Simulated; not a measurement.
# Li2Rh2Sn8, a composed functional: a self-consistent calculation at fixed positions

Program: an electronic-structure code (development build), plane waves with its own PAW datasets. The cell is strained, with displaced atoms. It was generated, and needn't be a real material.

## Input

Lengths are in Å, energies in eV and positions fractional. Keys for the starting density, mixing and convergence are left out.

```yaml
crystal:
  lattice:
    - [-0.015414, 6.665523, 0.045681]
    - [6.670942, -0.015414, 0.036649]
    - [3.296151, 3.285652, -5.677298]
  atoms:
    - { symbol: Li, position: [0.988628, 0.003077, 0.003425] }
    - { symbol: Li, position: [0.505818, 0.512806, 0.983522] }
    - { symbol: Rh, position: [0.25148, 0.258592, 0.493879] }
    - { symbol: Rh, position: [0.747938, 0.757433, 0.501939] }
    - { symbol: Sn, position: [0.70792, 0.522265, 0.271461] }
    - { symbol: Sn, position: [0.526287, 0.043435, 0.264107] }
    - { symbol: Sn, position: [0.03496, 0.203653, 0.263688] }
    - { symbol: Sn, position: [0.206423, 0.708078, 0.273688] }
    - { symbol: Sn, position: [0.785796, 0.305602, 0.727952] }
    - { symbol: Sn, position: [0.974607, 0.80554, 0.720139] }
    - { symbol: Sn, position: [0.481948, 0.987449, 0.722097] }
    - { symbol: Sn, position: [0.288567, 0.472287, 0.737589] }
kpoints:
  mp_grid: { grid: [3, 3, 3], shift: [0.5, 0.5, 0.5] }
magnetization:
  spin_polarized: false
scf:
  occupations: { method: fermi_dirac }
  lower_state_search: "off"
hamiltonian:
  pseudopotentials: { kind: paw }
  xc: { exchange: r2scan, correlation: pbe }
basis:
  ecutwfc: 500
```

## Result

- Free energy: -61549.6697 eV per cell, -5129.1391 eV per atom (its zero depends on the PAW datasets)
- Energy extrapolated to zero smearing: -61549.6261 eV per cell
- Valence electrons: 152
- k-points at the start of the run: 14
- Spin: not polarised

Electrons near each atom are the smooth valence density's integral over a sphere (radii in Å: Li 1.40, Rh 1.40, Sn 1.40). The spheres may overlap, only waves up to 11 Å⁻¹ are summed, and the values aren't ionic charges.

| Atom | Electrons |
|---|---|
| Li 1 | 2.76 |
| Li 2 | 2.81 |
| Rh 3 | 16.29 |
| Rh 4 | 16.30 |
| Sn 5 | 12.20 |
| Sn 6 | 12.22 |
| Sn 7 | 12.24 |
| Sn 8 | 12.20 |
| Sn 9 | 12.22 |
| Sn 10 | 12.22 |
| Sn 11 | 12.22 |
| Sn 12 | 12.21 |

Long-wave Fourier components of the smooth valence density, as its integral over the cell times exp(-iG·r), in electrons:

| h k l | d, Å | Re | Im |
|---|---|---|---|
| 1 0 0 | 5.793 | -0.62 | 0.26 |
| 0 1 0 | 5.790 | 0.02 | -2.38 |
| 0 1 1 | 5.734 | -1.59 | -1.44 |
| 1 0 1 | 5.724 | -1.77 | -0.95 |
| 0 0 1 | 5.718 | -36.9 | -0.39 |
| 1 -1 0 | 4.726 | 8.50 | -1.30 |
| 1 1 1 | 4.704 | 7.17 | -1.71 |
| 1 1 0 | 3.664 | -18.2 | 2.88 |
| 1 -1 -1 | 3.646 | -17.0 | 0.61 |
| 1 -1 1 | 3.639 | -18.0 | 0.62 |
| 1 1 2 | 3.602 | -18.0 | 0.76 |
| 0 2 1 | 3.335 | -4.59 | -0.30 |
| 2 0 1 | 3.333 | -1.48 | 0.59 |
| 1 0 -1 | 3.329 | 1.46 | 0.22 |

This state isn't known to be the ground state.
